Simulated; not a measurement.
# IrLa2In8, PBE: a self-consistent calculation at fixed positions

Program: an electronic-structure code (development build), plane waves with its own PAW datasets. The cell is strained, with displaced atoms. It was generated, and needn't be a real material.

## Input

Lengths are in Å, energies in eV and positions fractional. Keys for the starting density, mixing and convergence are left out.

```yaml
crystal:
  lattice:
    - [4.769449, 0.046649, 0.018284]
    - [0.046649, 4.750926, -0.061431]
    - [0.047835, -0.160718, 12.376526]
  atoms:
    - { symbol: Ir, position: [0.052208, 0.03668, 0.496254] }
    - { symbol: La, position: [0.037104, 0.016872, 0.809628] }
    - { symbol: La, position: [0.988436, 0.022049, 0.203441] }
    - { symbol: In, position: [0.488819, 0.980521, 0.034027] }
    - { symbol: In, position: [0.048355, 0.452197, 0.000947] }
    - { symbol: In, position: [0.017677, 0.457683, 0.618019] }
    - { symbol: In, position: [0.561769, 0.958104, 0.635806] }
    - { symbol: In, position: [0.001019, 0.519292, 0.403558] }
    - { symbol: In, position: [0.510952, 0.001247, 0.36849] }
    - { symbol: In, position: [0.4825, 0.523034, 0.796067] }
    - { symbol: In, position: [0.510361, 0.492966, 0.186043] }
kpoints:
  mp_grid: { grid: [4, 4, 2], shift: [0.0, 0.5, 0.0] }
magnetization:
  spin_polarized: false
scf:
  occupations: { method: fermi_dirac }
  lower_state_search: "off"
hamiltonian:
  pseudopotentials: { kind: paw }
  xc: pbe
basis:
  ecutwfc: 420
```

## Result

- Free energy: -69221.2421 eV per cell, -6292.8402 eV per atom (its zero depends on the PAW datasets)
- Energy extrapolated to zero smearing: -69221.1670 eV per cell
- Valence electrons: 143
- k-points at the start of the run: 16
- Spin: not polarised

Electrons near each atom are the smooth valence density's integral over a sphere (radii in Å: Ir 1.40, La 1.40, In 1.40). The spheres may overlap, only waves up to 11 Å⁻¹ are summed, and the values aren't ionic charges.

| Atom | Electrons |
|---|---|
| Ir 1 | 16.02 |
| La 2 | 8.28 |
| La 3 | 8.32 |
| In 4 | 11.48 |
| In 5 | 11.46 |
| In 6 | 11.65 |
| In 7 | 11.48 |
| In 8 | 11.61 |
| In 9 | 11.51 |
| In 10 | 11.48 |
| In 11 | 11.49 |

Long-wave Fourier components of the smooth valence density, as its integral over the cell times exp(-iG·r), in electrons:

| h k l | d, Å | Re | Im |
|---|---|---|---|
| 0 0 1 | 12.373 | -12.7 | -1.37 |
| 0 0 2 | 6.187 | 8.47 | -5.52 |
| 1 0 0 | 4.769 | 6.89 | -6.41 |
| 0 1 0 | 4.749 | 7.56 | -4.52 |
| 0 1 -1 | 4.473 | -11.7 | 4.06 |
| 1 0 1 | 4.462 | -16.2 | 0.55 |
| 1 0 -1 | 4.438 | -19.5 | -4.24 |
| 0 1 1 | 4.396 | -14.4 | -3.38 |
| 0 0 3 | 4.124 | 1.42 | -10.5 |
| 0 1 -2 | 3.815 | 12.0 | -4.26 |
| 1 0 2 | 3.792 | 26.6 | -1.63 |
| 1 0 -2 | 3.762 | 19.0 | -11.9 |
| 0 1 2 | 3.721 | 9.12 | -4.41 |
| 1 1 0 | 3.399 | -14.3 | -8.42 |

This state isn't known to be the ground state.
